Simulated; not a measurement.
# Mn2Sn2O6, r2SCAN: a self-consistent calculation at fixed positions

Program: an electronic-structure code (development build), plane waves with its own PAW datasets. The cell is strained, with displaced atoms. It was generated, and needn't be a real material.

## Input

Lengths are in Å, energies in eV and positions fractional. Keys for the starting density, mixing and convergence are left out.

```yaml
crystal:
  lattice:
    - [0.058227, -2.958965, 4.491098]
    - [2.458564, -1.754744, -4.516516]
    - [3.234355, 1.711035, 4.562174]
  atoms:
    - { symbol: Mn, position: [0.602323, 0.321929, 0.109398] }
    - { symbol: Mn, position: [0.351844, 0.617642, 0.873406] }
    - { symbol: Sn, position: [0.833501, 0.090464, 0.478748] }
    - { symbol: Sn, position: [0.171462, 0.841671, 0.509164] }
    - { symbol: O, position: [0.099633, 0.540225, 0.720958] }
    - { symbol: O, position: [0.486832, 0.198967, 0.696677] }
    - { symbol: O, position: [0.763784, 0.96693, 0.771077] }
    - { symbol: O, position: [0.949154, 0.458323, 0.290681] }
    - { symbol: O, position: [0.500998, 0.734462, 0.321456] }
    - { symbol: O, position: [0.233344, 0.062532, 0.272317] }
kpoints:
  mp_grid: { grid: [4, 4, 4], shift: [0.0, 0.5, 0.0] }
magnetization:
  spin_polarized: false
scf:
  occupations: { method: fermi_dirac, width: 0.0191 }
  lower_state_search: "off"
hamiltonian:
  pseudopotentials: { kind: paw }
  xc: r2scan
basis:
  ecutwfc: 500
```

## Result

- Free energy: -23288.1472 eV per cell, -2328.8147 eV per atom (its zero depends on the PAW datasets)
- Energy extrapolated to zero smearing: -23288.1403 eV per cell
- Valence electrons: 94
- k-points at the start of the run: 32
- Spin: not polarised

Electrons near each atom are the smooth valence density's integral over a sphere (radii in Å: Mn 1.40, Sn 1.40, O 0.95). The spheres may overlap, only waves up to 11 Å⁻¹ are summed, and the values aren't ionic charges.

| Atom | Electrons |
|---|---|
| Mn 1 | 14.48 |
| Mn 2 | 14.64 |
| Sn 3 | 13.15 |
| Sn 4 | 13.21 |
| O 5 | 5.75 |
| O 6 | 5.82 |
| O 7 | 5.78 |
| O 8 | 5.70 |
| O 9 | 5.91 |
| O 10 | 5.87 |

Long-wave Fourier components of the smooth valence density, as the integral over the cell of the density times exp(-iG·r), in electrons:

| h k l | d, Å | Re | Im |
|---|---|---|---|
| 0 0 1 | 4.810 | -9.36 | 0.51 |
| 1 -1 1 | 4.519 | -11.8 | -3.53 |
| 0 1 0 | 4.423 | 0.73 | -0.47 |
| 1 0 0 | 4.368 | -7.44 | -4.47 |
| 0 1 -1 | 3.945 | -11.7 | -4.20 |
| 1 0 1 | 3.937 | -12.0 | 0.37 |
| 1 -1 0 | 3.865 | -15.1 | 3.39 |
| 1 -1 2 | 2.918 | -27.7 | 0.00 |
| 0 1 1 | 2.835 | -25.9 | -5.93 |
| 1 0 -1 | 2.809 | -22.4 | 0.84 |
| 1 -2 1 | 2.715 | 20.8 | -7.95 |
| 2 -1 1 | 2.687 | 18.1 | 2.87 |
| 1 1 0 | 2.671 | 22.7 | 9.74 |
| 1 0 2 | 2.476 | 12.7 | 4.78 |

This state isn't known to be the ground state. Spin polarisation was switched off, and a magnetic state may lie much lower.
